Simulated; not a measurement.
# CdF, revPBE: a self-consistent calculation at fixed positions

Program: an electronic-structure code (development build), plane waves with its own PAW datasets. The cell is a known structure type with other elements put in, then strained and with its atoms displaced. It was generated, and needn't be a real material.

## Input

Lengths are in Å, energies in eV and positions fractional. Keys for the starting density, mixing and convergence are left out.

```yaml
crystal:
  lattice:
    - [-0.003307, 2.668433, 2.579138]
    - [2.640955, -0.016462, 2.592293]
    - [2.635576, 2.676209, -0.011083]
  atoms:
    - { symbol: Cd, position: [0.91702, 0.038782, 0.018581] }
    - { symbol: F, position: [0.592562, 0.529264, 0.42819] }
kpoints:
  mp_grid: { grid: [6, 6, 6], shift: [0.5, 0.5, 0.5] }
magnetization:
  spin_polarized: false
scf:
  occupations: { method: fermi_dirac }
  lower_state_search: "off"
hamiltonian:
  pseudopotentials: { kind: paw }
  xc: revpbe
basis:
  ecutwfc: 420
```

## Result

- Free energy: -9069.8507 eV per cell, -4534.9253 eV per atom (its zero depends on the PAW datasets)
- Energy extrapolated to zero smearing: -9069.8392 eV per cell
- Valence electrons: 27
- k-points at the start of the run: 108
- Spin: not polarised

Electrons near each atom are the smooth valence density's integral over a sphere (radii in Å: Cd 1.40, F 0.96). The spheres may overlap, only waves up to 11 Å⁻¹ are summed, and the values aren't ionic charges.

| Atom | Electrons |
|---|---|
| Cd 1 | 18.52 |
| F 2 | 6.66 |

Long-wave Fourier components of the smooth valence density, as its integral over the cell times exp(-iG·r), in electrons:

| h k l | d, Å | Re | Im |
|---|---|---|---|
| 0 1 0 | 3.058 | 7.76 | -2.27 |
| 0 0 1 | 3.050 | 8.52 | -3.97 |
| 1 0 0 | 3.037 | 7.16 | 9.75 |
| 1 1 1 | 3.033 | 8.12 | 3.86 |
| 1 0 1 | 2.680 | 16.5 | 4.22 |
| 0 1 1 | 2.640 | 16.4 | -2.99 |
| 1 1 0 | 2.591 | 15.2 | -0.17 |
| 1 -1 0 | 1.884 | 9.63 | 4.56 |
| 1 1 2 | 1.878 | 12.2 | 0.88 |
| 0 1 -1 | 1.872 | 11.4 | -3.26 |
| 2 1 1 | 1.855 | 8.82 | 2.50 |
| 1 2 1 | 1.850 | 11.6 | -2.43 |
| 1 0 -1 | 1.849 | 8.60 | 1.92 |
| 1 -1 1 | 1.615 | 2.45 | 3.95 |

This state isn't known to be the ground state.
